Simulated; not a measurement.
# Hf2Zn4, a composed functional: a self-consistent calculation at fixed positions

Program: an electronic-structure code (development build), plane waves with its own PAW datasets. The cell matches entry 7221109 of the Crystallography Open Database, at 1.027 times its volume per atom.

## Input

Lengths are in Å, energies in eV and positions fractional. Keys for the starting density, mixing and convergence are left out.

```yaml
crystal:
  lattice:
    - [0.0, 3.69293, 3.69293]
    - [3.69293, 0.0, 3.69293]
    - [3.69293, 3.69293, 0.0]
  atoms:
    - { symbol: Hf, position: [0.0, 0.0, 0.0] }
    - { symbol: Hf, position: [0.25, 0.25, 0.25] }
    - { symbol: Zn, position: [0.625, 0.625, 0.625] }
    - { symbol: Zn, position: [0.125, 0.625, 0.625] }
    - { symbol: Zn, position: [0.625, 0.625, 0.125] }
    - { symbol: Zn, position: [0.625, 0.125, 0.625] }
kpoints:
  mp_grid: { grid: [4, 4, 4], shift: [0.0, 0.0, 0.0] }
magnetization:
  spin_polarized: false
scf:
  occupations: { method: fermi_dirac }
  lower_state_search: "off"
hamiltonian:
  pseudopotentials: { kind: paw }
  xc: { exchange: r2scan, correlation: pbe }
basis:
  ecutwfc: 500
```

## Result

- Free energy: -44763.4145 eV per cell, -7460.5691 eV per atom (its zero depends on the PAW datasets)
- Energy extrapolated to zero smearing: -44763.3239 eV per cell
- Valence electrons: 100
- k-points at the start of the run: 8
- Spin: not polarised

Electrons near each atom are the smooth valence density's integral over a sphere (radii in Å: Hf 1.40, Zn 1.40). The spheres may overlap, only waves up to 11 Å⁻¹ are summed, and the values aren't ionic charges.

| Atom | Electrons |
|---|---|
| Hf 1 | 23.84 |
| Hf 2 | 23.84 |
| Zn 3 | 11.48 |
| Zn 4 | 11.48 |
| Zn 5 | 11.48 |
| Zn 6 | 11.48 |

Long-wave Fourier components of the smooth valence density, as its integral over the cell times exp(-iG·r), in electrons:

| h k l | d, Å | Re | Im |
|---|---|---|---|
| 0 1 0 | 4.264 | 6.85 | -6.85 |
| 1 0 0 | 4.264 | 6.85 | -6.85 |
| 1 1 1 | 4.264 | 6.85 | 6.85 |
| 0 0 1 | 4.264 | 6.85 | -6.85 |
| 1 -1 0 | 2.611 | 31.2 | 0.00 |
| 0 1 -1 | 2.611 | 31.2 | 0.00 |
| 1 0 -1 | 2.611 | 31.2 | 0.00 |
| 1 2 1 | 2.611 | 31.2 | 0.00 |
| 2 1 1 | 2.611 | 31.2 | 0.00 |
| 1 1 2 | 2.611 | 31.2 | 0.00 |
| 0 2 1 | 2.227 | 23.4 | 23.4 |
| 1 1 -1 | 2.227 | 23.4 | -23.4 |
| 1 2 0 | 2.227 | 23.4 | 23.4 |
| 1 -1 1 | 2.227 | 23.4 | -23.4 |

This state isn't known to be the ground state.
